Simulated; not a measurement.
# Y2F2O2, PBE: a self-consistent calculation at fixed positions

Program: an electronic-structure code (development build), plane waves with its own PAW datasets. The cell is disordered. It was generated, and needn't be a real material.

## Input

Lengths are in Å, energies in eV and positions fractional. Keys for the starting density, mixing and convergence are left out.

```yaml
crystal:
  lattice:
    - [4.887833, -0.044065, 0.239866]
    - [0.34291, 4.314131, -0.059218]
    - [-0.212289, 0.629177, 4.176517]
  atoms:
    - { symbol: "Y", position: [0.802448, 0.6053, 0.465878] }
    - { symbol: "Y", position: [0.289437, 0.083138, 0.533226] }
    - { symbol: F, position: [0.51242, 0.661191, 0.932047] }
    - { symbol: F, position: [0.526525, 0.003138, 0.045055] }
    - { symbol: O, position: [0.262965, 0.630013, 0.199996] }
    - { symbol: O, position: [0.766728, 0.069601, 0.774158] }
kpoints:
  mp_grid: { grid: [4, 4, 4], shift: [0.5, 0.0, 0.0] }
magnetization:
  spin_polarized: false
scf:
  occupations: { method: fermi_dirac, width: 0.055 }
  lower_state_search: "off"
hamiltonian:
  pseudopotentials: { kind: paw }
  xc: pbe
basis:
  ecutwfc: 420
```

## Result

- Free energy: -10444.6577 eV per cell, -1740.7763 eV per atom (its zero depends on the PAW datasets)
- Energy extrapolated to zero smearing: -10444.6563 eV per cell
- Valence electrons: 48
- k-points at the start of the run: 32
- Spin: not polarised

Electrons near each atom are the smooth valence density's integral over a sphere (radii in Å: Y 1.40, F 0.96, O 0.95). The spheres may overlap, only waves up to 11 Å⁻¹ are summed, and the values aren't ionic charges.

| Atom | Electrons |
|---|---|
| Y 1 | 8.80 |
| Y 2 | 8.80 |
| F 3 | 6.83 |
| F 4 | 6.84 |
| O 5 | 5.53 |
| O 6 | 5.54 |

Long-wave Fourier components of the smooth valence density, as its integral over the cell times exp(-iG·r), in electrons:

| h k l | d, Å | Re | Im |
|---|---|---|---|
| 1 0 0 | 4.882 | -11.9 | 1.36 |
| 0 1 0 | 4.280 | 4.63 | 7.53 |
| 0 0 1 | 4.192 | -0.06 | 0.98 |
| 1 1 0 | 3.337 | -5.63 | -4.25 |
| 0 1 1 | 3.213 | 6.35 | 10.6 |
| 1 0 -1 | 3.200 | -4.14 | 1.32 |
| 1 0 1 | 3.161 | -17.7 | 0.07 |
| 1 -1 0 | 3.111 | -3.50 | 2.64 |
| 0 1 -1 | 2.816 | -2.25 | -1.64 |
| 1 1 1 | 2.739 | 7.12 | 5.70 |
| 1 -1 -1 | 2.632 | -3.12 | 9.93 |
| 1 1 -1 | 2.499 | 3.56 | 1.67 |
| 2 0 0 | 2.441 | -4.82 | 3.43 |
| 1 -1 1 | 2.384 | -7.31 | 16.2 |

This state isn't known to be the ground state.
